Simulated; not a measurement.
# Hf2Co4, HSE06: a self-consistent calculation at fixed positions

Program: an electronic-structure code (development build), plane waves with its own PAW datasets. The cell is a known structure type with other elements put in, then strained and with its atoms displaced. It was generated, and needn't be a real material.

## Input

Lengths are in Å, energies in eV and positions fractional. Keys for the starting density, mixing and convergence are left out.

```yaml
crystal:
  lattice:
    - [0.000482, 3.494717, 3.517728]
    - [3.498514, -0.001771, 3.519981]
    - [3.499312, 3.497767, -0.002568]
  atoms:
    - { symbol: Hf, position: [0.005752, 0.979354, 0.01368] }
    - { symbol: Hf, position: [0.260438, 0.254754, 0.280778] }
    - { symbol: Co, position: [0.640936, 0.602556, 0.628597] }
    - { symbol: Co, position: [0.091358, 0.635978, 0.63146] }
    - { symbol: Co, position: [0.628873, 0.618846, 0.127015] }
    - { symbol: Co, position: [0.605815, 0.148945, 0.618731] }
kpoints:
  mp_grid: { grid: [3, 3, 3], shift: [0, 0, 0] }
magnetization:
  spin_polarized: false
scf:
  occupations: { method: fermi_dirac }
hamiltonian:
  pseudopotentials: { kind: paw }
  xc: hse06
basis:
  ecutwfc: 420
```

## Result

The hybrid ran on the mesh above. Its free energy and density were then corrected to a 5×5×5 mesh, by adding the change that a PBE run showed between the two meshes.

- Free energy: -51937.5736 eV per cell, -8656.2623 eV per atom (its zero depends on the PAW datasets)
- Valence electrons: 120
- k-points at the start of the run: 14
- Spin: not polarised

Electrons near each atom are the smooth valence density's integral over a sphere (radii in Å: Hf 1.40, Co 1.39). The spheres may overlap, only waves up to 11 Å⁻¹ are summed, and the values aren't ionic charges.

| Atom | Electrons |
|---|---|
| Hf 1 | 23.81 |
| Hf 2 | 23.92 |
| Co 3 | 17.01 |
| Co 4 | 17.01 |
| Co 5 | 16.99 |
| Co 6 | 17.00 |

Long-wave Fourier components of the smooth valence density, as its integral over the cell times exp(-iG·r), in electrons:

| h k l | d, Å | Re | Im |
|---|---|---|---|
| 0 0 1 | 4.050 | -3.79 | -1.39 |
| 0 1 0 | 4.049 | -3.33 | -0.08 |
| 1 1 1 | 4.046 | 6.95 | -1.52 |
| 1 0 0 | 4.045 | 0.78 | 1.48 |
| 1 1 0 | 3.520 | -0.78 | 3.48 |
| 0 1 1 | 3.499 | 1.74 | 5.15 |
| 1 0 1 | 3.497 | -0.82 | 2.63 |
| 0 1 -1 | 2.483 | 29.5 | 8.74 |
| 1 0 -1 | 2.482 | 30.1 | 0.02 |
| 1 2 1 | 2.481 | 29.3 | -2.05 |
| 2 1 1 | 2.479 | 29.5 | -6.97 |
| 1 1 2 | 2.474 | 28.1 | -6.70 |
| 1 -1 0 | 2.473 | 30.1 | -12.6 |
| 1 1 -1 | 2.121 | 28.6 | -24.1 |

This state isn't known to be the ground state.
